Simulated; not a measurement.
# Tm3Li4N6Ge2, a composed functional: a self-consistent calculation at fixed positions

Program: an electronic-structure code (development build), plane waves with its own PAW datasets. The cell is a known structure type with other elements put in, at an estimated volume. It was generated, and needn't be a real material.

## Input

Lengths are in Å, energies in eV and positions fractional. Keys for the starting density, mixing and convergence are left out.

```yaml
crystal:
  lattice:
    - [3.004905, 4.904321, 0.0]
    - [3.004905, -4.904321, 0.0]
    - [0.137927, 0.0, -6.177806]
  atoms:
    - { symbol: Tm, position: [0.0, 0.0, 0.0] }
    - { symbol: Li, position: [0.542, 0.183, 0.8853] }
    - { symbol: Li, position: [0.817, 0.458, 0.1147] }
    - { symbol: Li, position: [0.458, 0.817, 0.1147] }
    - { symbol: Li, position: [0.183, 0.542, 0.8853] }
    - { symbol: Tm, position: [0.1898, 0.8102, 0.5] }
    - { symbol: Tm, position: [0.8102, 0.1898, 0.5] }
    - { symbol: "N", position: [0.5499, 0.8609, 0.8007] }
    - { symbol: "N", position: [0.1391, 0.4501, 0.1993] }
    - { symbol: "N", position: [0.4501, 0.1391, 0.1993] }
    - { symbol: "N", position: [0.8609, 0.5499, 0.8007] }
    - { symbol: "N", position: [0.3009, 0.3009, 0.6303] }
    - { symbol: "N", position: [0.6991, 0.6991, 0.3697] }
    - { symbol: Ge, position: [0.6122, 0.6122, 0.6787] }
    - { symbol: Ge, position: [0.3878, 0.3878, 0.3213] }
kpoints:
  mp_grid: { grid: [4, 4, 3], shift: [0.5, 0.5, 0.0] }
magnetization:
  spin_polarized: false
scf:
  occupations: { method: fermi_dirac }
  lower_state_search: "off"
hamiltonian:
  pseudopotentials: { kind: paw }
  xc: { exchange: slater, correlation: vwn5 }
basis:
  ecutwfc: 420
```

## Result

- Free energy: -49542.0613 eV per cell, -3302.8041 eV per atom (its zero depends on the PAW datasets)
- Energy extrapolated to zero smearing: -49541.5300 eV per cell
- Valence electrons: 139
- k-points at the start of the run: 16
- Spin: not polarised

Electrons near each atom are the smooth valence density's integral over a sphere (radii in Å: Tm 1.40, Li 1.40, N 1.02, Ge 1.40). The spheres may overlap, only waves up to 11 Å⁻¹ are summed, and the values aren't ionic charges.

| Atom | Electrons |
|---|---|
| Tm 1 | 20.91 |
| Li 2 | 3.64 |
| Li 3 | 3.64 |
| Li 4 | 3.64 |
| Li 5 | 3.64 |
| Tm 6 | 20.98 |
| Tm 7 | 20.98 |
| N 8 | 4.92 |
| N 9 | 4.92 |
| N 10 | 4.92 |
| N 11 | 4.92 |
| N 12 | 4.85 |
| N 13 | 4.85 |
| Ge 14 | 14.50 |
| Ge 15 | 14.50 |

Long-wave Fourier components of the smooth valence density, as its integral over the cell times exp(-iG·r), in electrons:

| h k l | d, Å | Re | Im |
|---|---|---|---|
| 0 0 1 | 6.178 | -24.1 | 0.00 |
| 0 1 0 | 5.123 | 7.75 | 0.00 |
| 1 0 0 | 5.123 | 7.75 | 0.00 |
| 1 -1 0 | 4.904 | 10.7 | 0.00 |
| 0 1 1 | 3.981 | -2.68 | 0.00 |
| 1 0 1 | 3.981 | -2.68 | 0.00 |
| 0 1 -1 | 3.907 | 24.6 | 0.00 |
| 1 0 -1 | 3.907 | 24.6 | 0.00 |
| 1 -1 1 | 3.841 | 22.9 | 0.00 |
| 1 -1 -1 | 3.841 | 22.9 | 0.00 |
| 0 0 2 | 3.089 | 25.1 | 0.00 |
| 1 1 0 | 3.004 | 31.8 | 0.00 |
| 1 -2 0 | 2.872 | -20.6 | 0.00 |
| 2 -1 0 | 2.872 | -20.6 | 0.00 |

This state isn't known to be the ground state.
